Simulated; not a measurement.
# Yb2O2Br2, r2SCAN: a self-consistent calculation at fixed positions

Program: an electronic-structure code (development build), plane waves with its own PAW datasets. The cell is a known structure type with other elements put in, at an estimated volume. It was generated, and needn't be a real material.

## Input

Lengths are in Å, energies in eV and positions fractional. Keys for the starting density, mixing and convergence are left out.

```yaml
crystal:
  lattice:
    - [3.995211, 0.0, 0.0]
    - [0.0, 3.995211, 0.0]
    - [0.0, 0.0, 6.775337]
  atoms:
    - { symbol: Yb, position: [0.0, 0.5, 0.17] }
    - { symbol: Yb, position: [0.5, 0.0, 0.83] }
    - { symbol: O, position: [0.0, 0.0, 0.0] }
    - { symbol: O, position: [0.5, 0.5, 0.0] }
    - { symbol: Br, position: [0.0, 0.5, 0.63] }
    - { symbol: Br, position: [0.5, 0.0, 0.37] }
kpoints:
  mp_grid: { grid: [5, 5, 3], shift: [0.0, 0.0, 0.0] }
magnetization:
  spin_polarized: false
scf:
  occupations: { method: fermi_dirac, width: 0.0132 }
  lower_state_search: standard
hamiltonian:
  pseudopotentials: { kind: paw }
  xc: r2scan
basis:
  ecutwfc: 500
```

## Result

- Free energy: -34344.7288 eV per cell, -5724.1215 eV per atom (its zero depends on the PAW datasets)
- Energy extrapolated to zero smearing: -34344.7197 eV per cell
- Valence electrons: 74
- k-points at the start of the run: 12
- Spin: not polarised

Electrons near each atom are the smooth valence density's integral over a sphere (radii in Å: Yb 1.40, O 0.95, Br 1.40). The spheres may overlap, only waves up to 11 Å⁻¹ are summed, and the values aren't ionic charges.

| Atom | Electrons |
|---|---|
| Yb 1 | 21.96 |
| Yb 2 | 21.96 |
| O 3 | 5.69 |
| O 4 | 5.69 |
| Br 5 | 6.19 |
| Br 6 | 6.19 |

Long-wave Fourier components of the smooth valence density, as its integral over the cell times exp(-iG·r), in electrons:

| h k l | d, Å | Re | Im |
|---|---|---|---|
| 0 0 1 | 6.775 | 24.4 | 0.00 |
| 0 1 1 | 3.441 | 0.00 | 25.5 |
| 0 1 -1 | 3.441 | 0.00 | -25.5 |
| 1 0 1 | 3.441 | 0.00 | -25.5 |
| 1 0 -1 | 3.441 | 0.00 | 25.5 |
| 0 0 2 | 3.388 | -9.34 | 0.00 |
| 1 1 0 | 2.825 | -27.9 | 0.00 |
| 1 -1 0 | 2.825 | -27.9 | 0.00 |
| 1 1 1 | 2.607 | -3.23 | 0.00 |
| 1 1 -1 | 2.607 | -3.23 | 0.00 |
| 1 -1 1 | 2.607 | -3.23 | 0.00 |
| 1 -1 -1 | 2.607 | -3.23 | 0.00 |
| 0 1 2 | 2.584 | 0.00 | 29.3 |
| 0 1 -2 | 2.584 | 0.00 | -29.3 |

This state isn't known to be the ground state.
